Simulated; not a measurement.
# Si2Zr, PBE: a self-consistent calculation at fixed positions

Program: an electronic-structure code (development build), plane waves with its own PAW datasets. The cell is a known structure type with other elements put in, at an estimated volume. It was generated, and needn't be a real material.

## Input

Lengths are in Å, energies in eV and positions fractional. Keys for the starting density, mixing and convergence are left out.

```yaml
crystal:
  lattice:
    - [1.842792, 3.191805, 0.0]
    - [-1.842792, 3.191805, 0.0]
    - [0.0, 0.0, 4.0767]
  atoms:
    - { symbol: Si, position: [0.3333, 0.3334, 0.5] }
    - { symbol: Si, position: [0.6666, 0.6667, 0.5] }
    - { symbol: Zr, position: [0.0, 0.0, 0.0] }
kpoints:
  mp_grid: { grid: [6, 6, 5], shift: [0.0, 0.0, 0.0] }
magnetization:
  spin_polarized: false
scf:
  occupations: { method: tetrahedron }
  lower_state_search: "off"
hamiltonian:
  pseudopotentials: { kind: paw }
  xc: pbe
basis:
  ecutwfc: 420
```

## Result

- Free energy: -5455.4135 eV per cell, -1818.4712 eV per atom (its zero depends on the PAW datasets)
- Valence electrons: 20
- k-points at the start of the run: 39
- Spin: not polarised

Electrons near each atom are the smooth valence density's integral over a sphere (radii in Å: Si 1.40, Zr 1.40). The spheres may overlap, only waves up to 11 Å⁻¹ are summed, and the values aren't ionic charges.

| Atom | Electrons |
|---|---|
| Si 1 | 4.23 |
| Si 2 | 4.23 |
| Zr 3 | 10.06 |

Long-wave Fourier components of the smooth valence density, as its integral over the cell times exp(-iG·r), in electrons:

| h k l | d, Å | Re | Im |
|---|---|---|---|
| 0 0 1 | 4.077 | 3.77 | 0.00 |
| 0 1 0 | 3.192 | 5.03 | 0.00 |
| 1 0 0 | 3.192 | 5.03 | 0.00 |
| 1 1 0 | 3.192 | 5.03 | 0.00 |
| 0 1 1 | 2.513 | 5.23 | 0.00 |
| 0 1 -1 | 2.513 | 5.23 | 0.00 |
| 1 0 1 | 2.513 | 5.23 | 0.00 |
| 1 0 -1 | 2.513 | 5.23 | 0.00 |
| 1 1 1 | 2.513 | 5.23 | 0.00 |
| 1 1 -1 | 2.513 | 5.23 | 0.00 |
| 0 0 2 | 2.038 | 3.45 | 0.00 |
| 1 -1 0 | 1.843 | 2.41 | 0.00 |
| 1 2 0 | 1.843 | 2.41 | 0.00 |
| 2 1 0 | 1.843 | 2.41 | 0.00 |

This state isn't known to be the ground state.
